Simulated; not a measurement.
# AgPd, a composed functional: a self-consistent calculation at fixed positions

Program: an electronic-structure code (development build), plane waves with its own PAW datasets. The cell is a known structure type with other elements put in, at an estimated volume. It was generated, and needn't be a real material.

## Input

Lengths are in Å, energies in eV and positions fractional. Keys for the starting density, mixing and convergence are left out.

```yaml
crystal:
  lattice:
    - [3.952426, 0.0, 0.0]
    - [-0.037249, 3.952248, 0.0]
    - [-0.037249, -0.037606, 3.95207]
  atoms:
    - { symbol: Ag, position: [0.0, 0.0, 0.0] }
    - { symbol: Pd, position: [0.5, 0.5, 0.5] }
kpoints:
  mp_grid: { grid: [3, 3, 3], shift: [0, 0, 0] }
magnetization:
  spin_polarized: false
scf:
  occupations: { method: fermi_dirac }
hamiltonian:
  pseudopotentials: { kind: paw }
  xc: { exchange: pbe, correlation: pbe, exx: { coeff: 0.116 } }
basis:
  ecutwfc: 420
```

## Result

The hybrid ran on the mesh above. Its free energy and density were then corrected to a 5×5×5 mesh, by adding the change that a PBE run showed between the two meshes.

- Free energy: -14563.1415 eV per cell, -7281.5708 eV per atom (its zero depends on the PAW datasets)
- Valence electrons: 37
- k-points at the start of the run: 6
- Spin: not polarised

Electrons near each atom are the smooth valence density's integral over a sphere (radii in Å: Ag 1.40, Pd 1.40). The spheres may overlap, only waves up to 11 Å⁻¹ are summed, and the values aren't ionic charges.

| Atom | Electrons |
|---|---|
| Ag 1 | 17.74 |
| Pd 2 | 16.88 |

Long-wave Fourier components of the smooth valence density, as its integral over the cell times exp(-iG·r), in electrons:

| h k l | d, Å | Re | Im |
|---|---|---|---|
| 0 0 1 | 3.952 | 0.91 | 0.00 |
| 1 0 0 | 3.952 | 0.91 | 0.00 |
| 0 1 0 | 3.952 | 0.91 | 0.00 |
| 0 1 -1 | 2.808 | 23.1 | 0.00 |
| 1 0 -1 | 2.808 | 23.1 | 0.00 |
| 1 -1 0 | 2.808 | 23.1 | 0.00 |
| 1 0 1 | 2.781 | 22.9 | 0.00 |
| 0 1 1 | 2.781 | 22.9 | 0.00 |
| 1 1 0 | 2.781 | 22.9 | 0.00 |
| 1 1 -1 | 2.289 | 0.97 | 0.00 |
| 1 -1 1 | 2.289 | 0.97 | 0.00 |
| 1 -1 -1 | 2.289 | 0.97 | 0.00 |
| 1 1 1 | 2.260 | 0.96 | 0.00 |
| 0 0 2 | 1.976 | 15.7 | 0.00 |

This state isn't known to be the ground state.
